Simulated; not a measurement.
# NiSi3P4, PBE: a self-consistent calculation at fixed positions

Program: an electronic-structure code (development build), plane waves with its own PAW datasets. The cell matches entry 1535789 of the Crystallography Open Database, at 1.004 times its volume per atom.

## Input

Lengths are in Å, energies in eV and positions fractional. Keys for the starting density, mixing and convergence are left out.

```yaml
crystal:
  lattice:
    - [0.0, 5.166336, 0.0]
    - [5.166336, 0.0, 0.0]
    - [2.583168, 2.583168, -5.181556]
  atoms:
    - { symbol: Ni, position: [0.0, 0.0, 0.0] }
    - { symbol: Si, position: [0.5, 0.5, 0.0] }
    - { symbol: P, position: [0.6386, 0.1242, 0.2372] }
    - { symbol: P, position: [0.8758, 0.8758, 0.7628] }
    - { symbol: P, position: [0.1242, 0.6386, 0.2372] }
    - { symbol: P, position: [0.3614, 0.3614, 0.7628] }
    - { symbol: Si, position: [0.25, 0.75, 0.5] }
    - { symbol: Si, position: [0.75, 0.25, 0.5] }
kpoints:
  mp_grid: { grid: [4, 4, 4], shift: [0.0, 0.0, 0.0] }
magnetization:
  spin_polarized: false
scf:
  occupations: { method: methfessel_paxton, width: 0.0941 }
  lower_state_search: "off"
hamiltonian:
  pseudopotentials: { kind: paw }
  xc: pbe
basis:
  ecutwfc: 420
```

## Result

- Free energy: -10771.9410 eV per cell, -1346.4926 eV per atom (its zero depends on the PAW datasets)
- Energy extrapolated to zero smearing: -10771.9411 eV per cell
- Valence electrons: 50
- k-points at the start of the run: 13
- Spin: not polarised

Electrons near each atom are the smooth valence density's integral over a sphere (radii in Å: Ni 1.38, Si 1.40, P 1.39). The spheres may overlap, only waves up to 11 Å⁻¹ are summed, and the values aren't ionic charges.

| Atom | Electrons |
|---|---|
| Ni 1 | 18.34 |
| Si 2 | 3.77 |
| P 3 | 4.99 |
| P 4 | 4.99 |
| P 5 | 4.99 |
| P 6 | 4.99 |
| Si 7 | 3.63 |
| Si 8 | 3.63 |

Long-wave Fourier components of the smooth valence density, as its integral over the cell times exp(-iG·r), in electrons:

| h k l | d, Å | Re | Im |
|---|---|---|---|
| 0 0 1 | 5.182 | 14.9 | 0.00 |
| 0 1 0 | 4.624 | 14.1 | 0.00 |
| 0 1 1 | 4.624 | 14.1 | 0.00 |
| 1 0 0 | 4.624 | 14.1 | 0.00 |
| 1 0 1 | 4.624 | 14.1 | 0.00 |
| 1 1 1 | 3.653 | 13.3 | 0.00 |
| 1 -1 0 | 3.653 | 13.3 | 0.00 |
| 1 1 0 | 2.986 | 16.7 | 7.09 |
| 1 1 2 | 2.986 | 16.7 | -7.09 |
| 1 -1 1 | 2.986 | 16.7 | 7.09 |
| 1 -1 -1 | 2.986 | 16.7 | -7.09 |
| 0 1 2 | 2.872 | 12.3 | 0.00 |
| 0 1 -1 | 2.872 | 12.3 | 0.00 |
| 1 0 2 | 2.872 | 12.3 | 0.00 |

This state isn't known to be the ground state.
